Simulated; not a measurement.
# CdRb2Se2O6, r2SCAN: a self-consistent calculation at fixed positions

Program: an electronic-structure code (development build), plane waves with its own PAW datasets. The cell matches entry 1560328 of the Crystallography Open Database, at 0.991 times its volume per atom.

## Input

Lengths are in Å, energies in eV and positions fractional. Keys for the starting density, mixing and convergence are left out.

```yaml
crystal:
  lattice:
    - [5.733595, 0.0, 0.0]
    - [-2.866798, 4.965443, 0.0]
    - [-2.866798, 1.655148, 6.537124]
  atoms:
    - { symbol: Cd, position: [0.0, 0.0, 0.0] }
    - { symbol: Rb, position: [0.8038, 0.1962, 0.4113] }
    - { symbol: Rb, position: [0.1962, 0.8038, 0.5887] }
    - { symbol: Se, position: [0.62695, 0.37305, 0.88075] }
    - { symbol: Se, position: [0.37305, 0.62695, 0.11925] }
    - { symbol: O, position: [0.74441, 0.25559, 0.77203] }
    - { symbol: O, position: [0.74441, 0.71679, 0.77203] }
    - { symbol: O, position: [0.28321, 0.25559, 0.77203] }
    - { symbol: O, position: [0.25559, 0.74441, 0.22797] }
    - { symbol: O, position: [0.71679, 0.74441, 0.22797] }
    - { symbol: O, position: [0.25559, 0.28321, 0.22797] }
kpoints:
  mp_grid: { grid: [4, 4, 3], shift: [0.5, 0.5, 0.0] }
magnetization:
  spin_polarized: false
scf:
  occupations: { method: fermi_dirac }
  lower_state_search: "off"
hamiltonian:
  pseudopotentials: { kind: paw }
  xc: r2scan
basis:
  ecutwfc: 500
```

## Result

- Free energy: -29191.8138 eV per cell, -2653.8013 eV per atom (its zero depends on the PAW datasets)
- Energy extrapolated to zero smearing: -29191.8138 eV per cell
- Valence electrons: 106
- k-points at the start of the run: 16
- Spin: not polarised

Electrons near each atom are the smooth valence density's integral over a sphere (radii in Å: Cd 1.40, Rb 1.40, Se 1.40, O 0.95). The spheres may overlap, only waves up to 11 Å⁻¹ are summed, and the values aren't ionic charges.

| Atom | Electrons |
|---|---|
| Cd 1 | 18.61 |
| Rb 2 | 7.47 |
| Rb 3 | 7.47 |
| Se 4 | 17.03 |
| Se 5 | 17.03 |
| O 6 | 5.79 |
| O 7 | 5.79 |
| O 8 | 5.79 |
| O 9 | 5.79 |
| O 10 | 5.79 |
| O 11 | 5.79 |

Long-wave Fourier components of the smooth valence density, as its integral over the cell times exp(-iG·r), in electrons:

| h k l | d, Å | Re | Im |
|---|---|---|---|
| 0 0 1 | 6.537 | 31.2 | 0.00 |
| 1 0 0 | 4.814 | -0.52 | 0.00 |
| 0 1 0 | 4.814 | -0.52 | 0.00 |
| 1 -1 -1 | 4.814 | -0.54 | 0.00 |
| 1 0 -1 | 4.430 | 16.6 | 0.00 |
| 0 1 1 | 4.430 | 16.6 | 0.00 |
| 1 -1 0 | 4.430 | 16.5 | 0.00 |
| 1 0 1 | 3.489 | -16.4 | 0.00 |
| 0 1 -1 | 3.489 | -16.4 | 0.00 |
| 1 -1 -2 | 3.489 | -16.4 | 0.00 |
| 0 0 2 | 3.269 | -7.28 | 0.00 |
| 0 1 2 | 3.078 | 41.2 | 0.00 |
| 1 0 -2 | 3.078 | 41.2 | 0.00 |
| 1 -1 1 | 3.078 | 41.2 | 0.00 |

This state isn't known to be the ground state.
